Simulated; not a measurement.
# SnC3SF6, PBE: a self-consistent calculation at fixed positions

Program: an electronic-structure code (development build), plane waves with its own PAW datasets. The system is an isolated atom, molecule or cluster in a periodic box.

## Input

Lengths are in Å, energies in eV and positions fractional. Keys for the starting density, mixing and convergence are left out.

```yaml
crystal:
  lattice:
    - [11.807386, 0.0, 0.0]
    - [0.0, 13.048728, 0.0]
    - [0.0, 0.0, 10.633696]
  atoms:
    - { symbol: Sn, position: [0.446156536, 0.615258181, 0.454783161] }
    - { symbol: C, position: [0.59247928, 0.502822839, 0.427707613] }
    - { symbol: S, position: [0.701122287, 0.547328658, 0.390338493] }
    - { symbol: C, position: [0.564747486, 0.397984781, 0.459630686] }
    - { symbol: C, position: [0.559752302, 0.366928363, 0.565797589] }
    - { symbol: F, position: [0.433194193, 0.671960565, 0.636492344] }
    - { symbol: F, position: [0.458774359, 0.72955489, 0.331866214] }
    - { symbol: F, position: [0.298877713, 0.540246898, 0.406353646] }
    - { symbol: F, position: [0.552108103, 0.325463679, 0.365594862] }
    - { symbol: F, position: [0.546144296, 0.27044511, 0.595787033] }
    - { symbol: F, position: [0.560176712, 0.421842071, 0.668133786] }
kpoints:
  mp_grid: { grid: [1, 1, 1], shift: [0.0, 0.0, 0.0] }
magnetization:
  spin_polarized: false
scf:
  occupations: { method: fermi_dirac }
  lower_state_search: "off"
hamiltonian:
  pseudopotentials: { kind: paw }
  xc: pbe
basis:
  ecutwfc: 420
```

## Result

- Free energy: -12522.3468 eV per cell, -1138.3952 eV per atom (its zero depends on the PAW datasets)
- Energy extrapolated to zero smearing: -12522.3464 eV per cell
- Valence electrons: 74
- k-points at the start of the run: 1
- Spin: not polarised

Electrons near each atom are the smooth valence density's integral over a sphere (radii in Å: Sn 1.40, C 1.06, S 1.32, F 0.96). The spheres may overlap, only waves up to 11 Å⁻¹ are summed, and the values aren't ionic charges.

| Atom | Electrons |
|---|---|
| Sn 1 | 12.29 |
| C 2 | 4.52 |
| S 3 | 5.89 |
| C 4 | 5.29 |
| C 5 | 5.94 |
| F 6 | 6.61 |
| F 7 | 6.65 |
| F 8 | 6.62 |
| F 9 | 6.78 |
| F 10 | 6.87 |
| F 11 | 6.87 |

Long-wave Fourier components of the smooth valence density, as its integral over the cell times exp(-iG·r), in electrons:

| h k l | d, Å | Re | Im |
|---|---|---|---|
| 0 1 0 | 13.049 | -45.9 | 4.06 |
| 1 0 0 | 11.807 | -59.1 | 1.23 |
| 0 0 1 | 10.634 | -54.5 | -8.24 |
| 1 1 0 | 8.755 | 47.7 | -2.75 |
| 1 -1 0 | 8.755 | 19.6 | 0.28 |
| 0 1 1 | 8.243 | 43.1 | 3.58 |
| 0 1 -1 | 8.243 | 26.8 | -8.11 |
| 1 0 1 | 7.902 | 41.1 | 2.62 |
| 1 0 -1 | 7.902 | 45.1 | -3.33 |
| 1 1 1 | 6.759 | -41.1 | -0.16 |
| 1 1 -1 | 6.759 | -30.4 | 0.81 |
| 1 -1 1 | 6.759 | -7.58 | -1.74 |
| 1 -1 -1 | 6.759 | -23.0 | 0.95 |
| 0 2 0 | 6.524 | -1.31 | -5.93 |

This state isn't known to be the ground state.
